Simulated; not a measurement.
# RhO2N2, r2SCAN with spin-orbit coupling: a self-consistent calculation at fixed positions

Program: an electronic-structure code (development build), plane waves with its own PAW datasets. The cell is a known structure type with other elements put in, at an estimated volume. It was generated, and needn't be a real material.

## Input

Lengths are in Å, energies in eV and positions fractional. Keys for the starting density, mixing and convergence are left out.

```yaml
crystal:
  lattice:
    - [3.772663, 0.0, 0.0]
    - [-1.886331, 3.267228, 0.0]
    - [-1.886331, 1.089076, 4.691763]
  atoms:
    - { symbol: Rh, position: [0.0, 0.0, 0.0], spin: 1, spin_axis: [-0.36467, 0.21054, 0.90702] }
    - { symbol: O, position: [0.122, 0.878, 0.366] }
    - { symbol: O, position: [0.878, 0.122, 0.634] }
    - { symbol: "N", position: [0.294, 0.706, 0.882] }
    - { symbol: "N", position: [0.706, 0.294, 0.118] }
kpoints:
  mp_grid: { grid: [6, 6, 4], shift: [0.5, 0.5, 0.0] }
magnetization:
  noncollinear: true
  spin_orbit: true
scf:
  occupations: { method: fermi_dirac }
hamiltonian:
  pseudopotentials: { kind: paw_fr }
  xc: r2scan
basis:
  ecutwfc: 500
```

## Result

- Free energy: -8301.1221 eV per cell, -1660.2244 eV per atom (its zero depends on the PAW datasets)
- Energy extrapolated to zero smearing: -8301.0725 eV per cell
- Valence electrons: 39
- k-points at the start of the run: 144 (the crystal's symmetry wasn't imposed)
- Spin: spinor wavefunctions
- Total spin moment of the cell: about (-0.3, 0.2, 0.7) μB

Electrons near each atom are the smooth valence density's integral over a sphere (radii in Å: Rh 1.40, O 0.95, N 1.02). The spheres may overlap, only waves up to 11 Å⁻¹ are summed, and the values aren't ionic charges. The spin moments are the program's own, under a smooth weight round each atom that overlaps its neighbours', so an atom can show some of a neighbour's spin and they needn't add up to the total.

| Atom | Electrons | Spin moment (x, y, z), μB |
|---|---|---|
| Rh 1 | 17.46 | -0.12, 0.07, 0.31 |
| O 2 | 5.56 | -0.26, 0.15, 0.64 |
| O 3 | 5.59 | 0.06, -0.04, -0.16 |
| N 4 | 4.38 | 0.39, -0.22, -0.96 |
| N 5 | 4.38 | -0.39, 0.23, 0.97 |

Long-wave Fourier components of the smooth valence density, as its integral over the cell times exp(-iG·r), in electrons:

| h k l | d, Å | Re | Im |
|---|---|---|---|
| 0 0 1 | 4.692 | 12.6 | 0.02 |
| 0 1 0 | 3.183 | 15.6 | -0.02 |
| 1 0 0 | 3.183 | 15.6 | 0.02 |
| 1 -1 -1 | 3.183 | 15.6 | -0.02 |
| 0 1 1 | 2.963 | 5.24 | 0.02 |
| 1 0 -1 | 2.963 | 5.24 | -0.02 |
| 1 -1 0 | 2.963 | 5.25 | 0.02 |
| 0 1 -1 | 2.394 | 3.49 | 0.01 |
| 1 0 1 | 2.394 | 3.49 | -0.01 |
| 1 -1 -2 | 2.394 | 3.48 | 0.01 |
| 0 0 2 | 2.346 | 8.00 | -0.05 |
| 0 1 2 | 2.133 | -1.94 | -0.02 |
| 1 -1 1 | 2.133 | -1.95 | -0.02 |
| 1 0 -2 | 2.133 | -1.94 | 0.02 |

This state isn't known to be the ground state.
